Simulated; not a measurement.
# TmCOI3, r2SCAN: a self-consistent calculation at fixed positions

Program: an electronic-structure code (development build), plane waves with its own PAW datasets. The system is an isolated atom, molecule or cluster in a periodic box.

## Input

Lengths are in Å, energies in eV and positions fractional. Keys for the starting density, mixing and convergence are left out.

```yaml
crystal:
  lattice:
    - [14.555517, 0.0, 0.0]
    - [0.0, 14.555517, 0.0]
    - [0.0, 0.0, 14.555517]
  atoms:
    - { symbol: Tm, position: [0.5, 0.5, 0.5], spin: 2 }
    - { symbol: C, position: [0.667822433, 0.5, 0.5] }
    - { symbol: O, position: [0.746830278, 0.5, 0.5] }
    - { symbol: I, position: [0.5, 0.720881252, 0.5] }
    - { symbol: I, position: [0.279118748, 0.5, 0.5] }
    - { symbol: I, position: [0.5, 0.279118748, 0.5] }
kpoints:
  mp_grid: { grid: [1, 1, 1], shift: [0.0, 0.0, 0.0] }
magnetization:
  spin_polarized: true
scf:
  occupations: { method: fermi_dirac }
hamiltonian:
  pseudopotentials: { kind: paw }
  xc: r2scan
basis:
  ecutwfc: 500
```

## Result

- Free energy: -36328.0769 eV per cell, -6054.6795 eV per atom (its zero depends on the PAW datasets)
- Energy extrapolated to zero smearing: -36327.9883 eV per cell
- Valence electrons: 84
- k-points at the start of the run: 1
- Spin: collinear
- Total spin moment of the cell: about 1.9 μB

Electrons near each atom are the smooth valence density's integral over a sphere (radii in Å: Tm 1.40, C 1.06, O 0.95, I 1.40). The spheres may overlap, only waves up to 11 Å⁻¹ are summed, and the values aren't ionic charges. The spin moments are the program's own, from other spheres that don't overlap.

| Atom | Electrons | Spin moment, μB |
|---|---|---|
| Tm 1 | 20.56 | 1.50 |
| C 2 | 4.70 | 0.00 |
| O 3 | 5.94 | 0.00 |
| I 4 | 15.04 | 0.06 |
| I 5 | 15.03 | 0.18 |
| I 6 | 15.04 | 0.06 |

Long-wave Fourier components of the smooth valence density, as its integral over the cell times exp(-iG·r), in electrons:

| h k l | d, Å | Re | Im |
|---|---|---|---|
| 0 0 1 | 14.556 | -82.0 | 0.00 |
| 0 1 0 | 14.556 | -54.5 | 0.00 |
| 1 0 0 | 14.556 | -60.5 | -7.33 |
| 0 1 1 | 10.292 | 53.3 | 0.00 |
| 0 1 -1 | 10.292 | 53.3 | 0.00 |
| 1 0 1 | 10.292 | 59.1 | 7.04 |
| 1 0 -1 | 10.292 | 59.1 | 7.04 |
| 1 1 0 | 10.292 | 32.4 | 7.11 |
| 1 -1 0 | 10.292 | 32.4 | 7.11 |
| 1 1 1 | 8.404 | -31.7 | -6.82 |
| 1 1 -1 | 8.404 | -31.7 | -6.82 |
| 1 -1 1 | 8.404 | -31.7 | -6.82 |
| 1 -1 -1 | 8.404 | -31.7 | -6.82 |
| 0 0 2 | 7.278 | 76.4 | 0.00 |

This state isn't known to be the ground state.
